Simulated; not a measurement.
# Zn2Sr2Bi4, r2SCAN: a self-consistent calculation at fixed positions

Program: an electronic-structure code (development build), plane waves with its own PAW datasets. The cell is a known structure type with other elements put in, then strained and with its atoms displaced. It was generated, and needn't be a real material.

## Input

Lengths are in Å, energies in eV and positions fractional. Keys for the starting density, mixing and convergence are left out.

```yaml
crystal:
  lattice:
    - [0.022222, 4.572297, -0.045393]
    - [4.565266, 0.022222, 0.032898]
    - [2.210673, 2.411883, -11.437422]
  atoms:
    - { symbol: Zn, position: [0.78551, 0.269873, 0.510511] }
    - { symbol: Zn, position: [0.252441, 0.734013, 0.496753] }
    - { symbol: Sr, position: [0.092846, 0.08548, 0.773366] }
    - { symbol: Sr, position: [0.883013, 0.924163, 0.217666] }
    - { symbol: Bi, position: [0.326277, 0.329827, 0.35602] }
    - { symbol: Bi, position: [0.715592, 0.678314, 0.652943] }
    - { symbol: Bi, position: [0.52794, 0.974964, 0.008499] }
    - { symbol: Bi, position: [0.978208, 0.469667, 0.006157] }
kpoints:
  mp_grid: { grid: [4, 4, 2], shift: [0.0, 0.5, 0.0] }
magnetization:
  spin_polarized: false
scf:
  occupations: { method: fermi_dirac }
  lower_state_search: "off"
hamiltonian:
  pseudopotentials: { kind: paw }
  xc: r2scan
basis:
  ecutwfc: 500
```

## Result

- Free energy: -63409.5973 eV per cell, -7926.1997 eV per atom (its zero depends on the PAW datasets)
- Energy extrapolated to zero smearing: -63409.5832 eV per cell
- Valence electrons: 104
- k-points at the start of the run: 16
- Spin: not polarised

Electrons near each atom are the smooth valence density's integral over a sphere (radii in Å: Zn 1.40, Sr 1.40, Bi 1.40). The spheres may overlap, only waves up to 11 Å⁻¹ are summed, and the values aren't ionic charges.

| Atom | Electrons |
|---|---|
| Zn 1 | 11.11 |
| Zn 2 | 11.12 |
| Sr 3 | 8.01 |
| Sr 4 | 8.03 |
| Bi 5 | 13.01 |
| Bi 6 | 13.04 |
| Bi 7 | 12.95 |
| Bi 8 | 12.94 |

Long-wave Fourier components of the smooth valence density, as the integral over the cell of the density times exp(-iG·r), in electrons:

| h k l | d, Å | Re | Im |
|---|---|---|---|
| 0 0 1 | 11.429 | -8.48 | -0.22 |
| 0 0 2 | 5.714 | 24.3 | -3.64 |
| 1 0 1 | 4.500 | -5.02 | 7.00 |
| 0 1 0 | 4.489 | -0.75 | -0.42 |
| 1 0 0 | 4.465 | 5.06 | 4.99 |
| 0 1 1 | 4.464 | 1.73 | -0.15 |
| 1 0 2 | 3.955 | 17.7 | -1.86 |
| 0 1 -1 | 3.941 | 17.6 | 0.12 |
| 0 1 2 | 3.891 | 8.31 | -2.27 |
| 1 0 -1 | 3.886 | 12.5 | 0.82 |
| 0 0 3 | 3.809 | 13.3 | -3.47 |
| 1 0 3 | 3.265 | -23.5 | 4.62 |
| 0 1 -2 | 3.254 | -22.7 | 0.45 |
| 1 1 1 | 3.246 | -7.19 | -1.66 |

This state isn't known to be the ground state.
